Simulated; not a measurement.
# BrFeO2, PBE0: a self-consistent calculation at fixed positions

Program: an electronic-structure code (development build), plane waves with its own PAW datasets. The cell is a known structure type with other elements put in, at an estimated volume. It was generated, and needn't be a real material.

## Input

Lengths are in Å, energies in eV and positions fractional. Keys for the starting density, mixing and convergence are left out.

```yaml
crystal:
  lattice:
    - [1.50768829, 2.61139143, 0.0]
    - [-1.50768829, 2.61139143, 0.0]
    - [0.0, -1.74092729, 5.56533408]
  atoms:
    - { symbol: Br, position: [0.0, 0.0, 0.0] }
    - { symbol: Fe, position: [0.5, 0.5, 0.5], spin: 4.0 }
    - { symbol: O, position: [0.228, 0.228, 0.684] }
    - { symbol: O, position: [0.772, 0.772, 0.316] }
kpoints:
  mp_grid: { grid: [7, 7, 3], shift: [0, 0, 0] }
magnetization:
  spin_polarized: true
scf:
  occupations: { method: fermi_dirac, width: 0.0528 }
hamiltonian:
  pseudopotentials: { kind: paw }
  xc: pbe0
basis:
  ecutwfc: 420
```

## Result

- Free energy: -8393.8530 eV per cell, -2098.4632 eV per atom (its zero depends on the PAW datasets)
- Energy extrapolated to zero smearing: -8393.8523 eV per cell
- Valence electrons: 35
- k-points at the start of the run: 44
- Spin: collinear
- Total spin moment of the cell: about 3.0 μB

Electrons near each atom are the smooth valence density's integral over a sphere (radii in Å: Br 1.40, Fe 1.40, O 0.95). The spheres may overlap, only waves up to 11 Å⁻¹ are summed, and the values aren't ionic charges. The spin moments are the program's own, from other spheres that don't overlap.

| Atom | Electrons | Spin moment, μB |
|---|---|---|
| Br 1 | 5.90 | -1.01 |
| Fe 2 | 15.84 | 3.92 |
| O 3 | 5.72 | 0.04 |
| O 4 | 5.72 | 0.04 |

Long-wave Fourier components of the smooth valence density, as its integral over the cell times exp(-iG·r), in electrons:

| h k l | d, Å | Re | Im |
|---|---|---|---|
| 0 0 1 | 5.565 | -13.2 | 0.00 |
| 0 0 2 | 2.783 | 7.43 | 0.00 |
| 0 1 0 | 2.580 | -7.11 | 0.00 |
| 1 0 0 | 2.580 | -7.11 | 0.00 |
| 1 1 -1 | 2.580 | -7.11 | 0.00 |
| 0 1 -1 | 2.492 | 4.19 | 0.00 |
| 1 0 -1 | 2.492 | 4.19 | 0.00 |
| 1 1 0 | 2.492 | 4.20 | 0.00 |
| 0 1 1 | 2.214 | 16.2 | 0.00 |
| 1 0 1 | 2.214 | 16.2 | 0.00 |
| 1 1 -2 | 2.214 | 16.2 | 0.00 |
| 0 1 -2 | 2.057 | -3.64 | 0.00 |
| 1 0 -2 | 2.057 | -3.64 | 0.00 |
| 1 1 1 | 2.057 | -3.64 | 0.00 |

This state isn't known to be the ground state. A hybrid can settle in a wrong state on a partly filled d or f shell, so these values are doubtful.
